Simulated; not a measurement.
# Zr8Br8, revPBE: a self-consistent calculation at fixed positions

Program: an electronic-structure code (development build), plane waves with its own PAW datasets. The cell is a slab in vacuum. It was generated, and needn't be a real material.

## Input

Lengths are in Å, energies in eV and positions fractional. Keys for the starting density, mixing and convergence are left out.

```yaml
crystal:
  lattice:
    - [9.331209, 0.0, 0.0]
    - [-0.585533, -5.8527, 0.0]
    - [0.0, 0.0, 23.39449719]
  atoms:
    - { symbol: Zr, position: [0.670354, 0.363217, 0.42023434] }
    - { symbol: Zr, position: [0.710553, 0.859075, 0.49149379] }
    - { symbol: Zr, position: [0.74063, 0.372157, 0.55508566] }
    - { symbol: Zr, position: [0.761402, 0.879607, 0.63666669] }
    - { symbol: Zr, position: [0.397353, 0.137715, 0.36333331] }
    - { symbol: Zr, position: [0.422933, 0.632946, 0.43641833] }
    - { symbol: Zr, position: [0.437385, 0.162383, 0.50571071] }
    - { symbol: Zr, position: [0.493387, 0.672869, 0.57647159] }
    - { symbol: Br, position: [0.187157, 0.434604, 0.38033621] }
    - { symbol: Br, position: [0.242477, 0.976876, 0.44820024] }
    - { symbol: Br, position: [0.256026, 0.460346, 0.52285714] }
    - { symbol: Br, position: [0.290423, 0.949796, 0.59131972] }
    - { symbol: Br, position: [0.836107, 0.075494, 0.40519577] }
    - { symbol: Br, position: [0.877122, 0.558835, 0.46768305] }
    - { symbol: Br, position: [0.927202, 0.107266, 0.54761127] }
    - { symbol: Br, position: [0.971606, 0.597315, 0.61721449] }
kpoints:
  mp_grid: { grid: [2, 3, 1], shift: [0.5, 0.0, 0.0] }
magnetization:
  spin_polarized: false
scf:
  occupations: { method: gaussian, width: 0.0888 }
  lower_state_search: "off"
hamiltonian:
  pseudopotentials: { kind: paw }
  xc: revpbe
efield:
  axis: 3
  dipole_correction: true
basis:
  ecutwfc: 420
```

## Result

- Free energy: -55814.7077 eV per cell, -3488.4192 eV per atom (its zero depends on the PAW datasets)
- Energy extrapolated to zero smearing: -55814.6580 eV per cell
- Valence electrons: 152
- k-points at the start of the run: 3
- Spin: not polarised

Electrons near each atom are the smooth valence density's integral over a sphere (radii in Å: Zr 1.40, Br 1.40). The spheres may overlap, only waves up to 11 Å⁻¹ are summed, and the values aren't ionic charges.

| Atom | Electrons |
|---|---|
| Zr 1 | 10.26 |
| Zr 2 | 10.14 |
| Zr 3 | 10.11 |
| Zr 4 | 9.91 |
| Zr 5 | 9.99 |
| Zr 6 | 10.01 |
| Zr 7 | 10.16 |
| Zr 8 | 10.01 |
| Br 9 | 6.14 |
| Br 10 | 6.34 |
| Br 11 | 6.26 |
| Br 12 | 6.19 |
| Br 13 | 6.30 |
| Br 14 | 6.43 |
| Br 15 | 6.28 |
| Br 16 | 6.12 |

Long-wave Fourier components of the smooth valence density, as its integral over the cell times exp(-iG·r), in electrons:

| h k l | d, Å | Re | Im |
|---|---|---|---|
| 0 0 1 | 23.395 | -130 | -1.79 |
| 0 0 2 | 11.697 | 78.1 | 2.68 |
| 1 0 0 | 9.285 | -26.8 | 14.9 |
| 1 0 1 | 8.630 | 11.6 | -5.12 |
| 1 0 -1 | 8.630 | 36.6 | -21.7 |
| 0 0 3 | 7.798 | -22.6 | -2.33 |
| 1 0 2 | 7.272 | -1.85 | -1.20 |
| 1 0 -2 | 7.272 | -32.6 | 20.6 |
| 1 0 3 | 5.971 | 2.13 | 1.27 |
| 1 0 -3 | 5.971 | 16.5 | -12.0 |
| 0 1 0 | 5.853 | -0.02 | -1.89 |
| 0 0 4 | 5.849 | -12.3 | 1.06 |
| 0 1 1 | 5.678 | -14.3 | 3.77 |
| 0 1 -1 | 5.678 | 17.6 | -0.11 |

This state isn't known to be the ground state.
